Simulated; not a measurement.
# Mg2I4Ge, BLYP: a self-consistent calculation at fixed positions

Program: an electronic-structure code (development build), plane waves with its own PAW datasets. The cell is a crystal's, with a point defect. It was generated, and needn't be a real material.

## Input

Lengths are in Å, energies in eV and positions fractional. Keys for the starting density, mixing and convergence are left out.

```yaml
crystal:
  lattice:
    - [6.618523, 3.492613, -0.182839]
    - [-2.270594, 3.604192, -0.055987]
    - [-0.105403, -0.168289, 6.875951]
  atoms:
    - { symbol: Mg, position: [0.007632, 0.991081, 0.006769] }
    - { symbol: Mg, position: [0.507119, 0.511583, 0.000371] }
    - { symbol: I, position: [0.167041, 0.506298, 0.250386] }
    - { symbol: I, position: [0.660295, 0.985746, 0.24901] }
    - { symbol: I, position: [0.339643, 0.996051, 0.740168] }
    - { symbol: I, position: [0.836274, 0.501567, 0.741455] }
    - { symbol: Ge, position: [0.005901, 0.050003, 0.532127] }
kpoints:
  mp_grid: { grid: [3, 4, 3], shift: [0.5, 0.5, 0.0] }
magnetization:
  spin_polarized: false
scf:
  occupations: { method: fermi_dirac }
  lower_state_search: "off"
hamiltonian:
  pseudopotentials: { kind: paw }
  xc: blyp
basis:
  ecutwfc: 420
```

## Result

- Free energy: -38283.6333 eV per cell, -5469.0905 eV per atom (its zero depends on the PAW datasets)
- Energy extrapolated to zero smearing: -38283.5568 eV per cell
- Valence electrons: 102
- k-points at the start of the run: 18
- Spin: not polarised

Electrons near each atom are the smooth valence density's integral over a sphere (radii in Å: Mg 1.40, I 1.40, Ge 1.40). The spheres may overlap, only waves up to 11 Å⁻¹ are summed, and the values aren't ionic charges.

| Atom | Electrons |
|---|---|
| Mg 1 | 8.79 |
| Mg 2 | 8.81 |
| I 3 | 15.15 |
| I 4 | 15.16 |
| I 5 | 15.14 |
| I 6 | 15.15 |
| Ge 7 | 12.69 |

Long-wave Fourier components of the smooth valence density, as its integral over the cell times exp(-iG·r), in electrons:

| h k l | d, Å | Re | Im |
|---|---|---|---|
| 1 0 0 | 7.454 | 12.1 | -0.67 |
| 0 0 1 | 6.867 | 3.82 | 2.13 |
| 1 0 -1 | 5.186 | -11.4 | -1.74 |
| 1 0 1 | 4.926 | -12.0 | 2.89 |
| 0 1 0 | 4.246 | 10.8 | -0.32 |
| 1 -1 0 | 3.819 | 1.13 | 2.96 |
| 2 0 0 | 3.727 | 4.25 | -2.01 |
| 0 1 -1 | 3.660 | -11.7 | 2.41 |
| 1 1 0 | 3.572 | 0.51 | -4.77 |
| 0 1 1 | 3.565 | -8.04 | 5.90 |
| 0 0 2 | 3.434 | -20.6 | -7.38 |
| 2 0 -1 | 3.349 | 44.4 | -3.97 |
| 1 -1 1 | 3.338 | 42.9 | -1.26 |
| 1 -1 -1 | 3.337 | -31.6 | -3.02 |

This state isn't known to be the ground state.
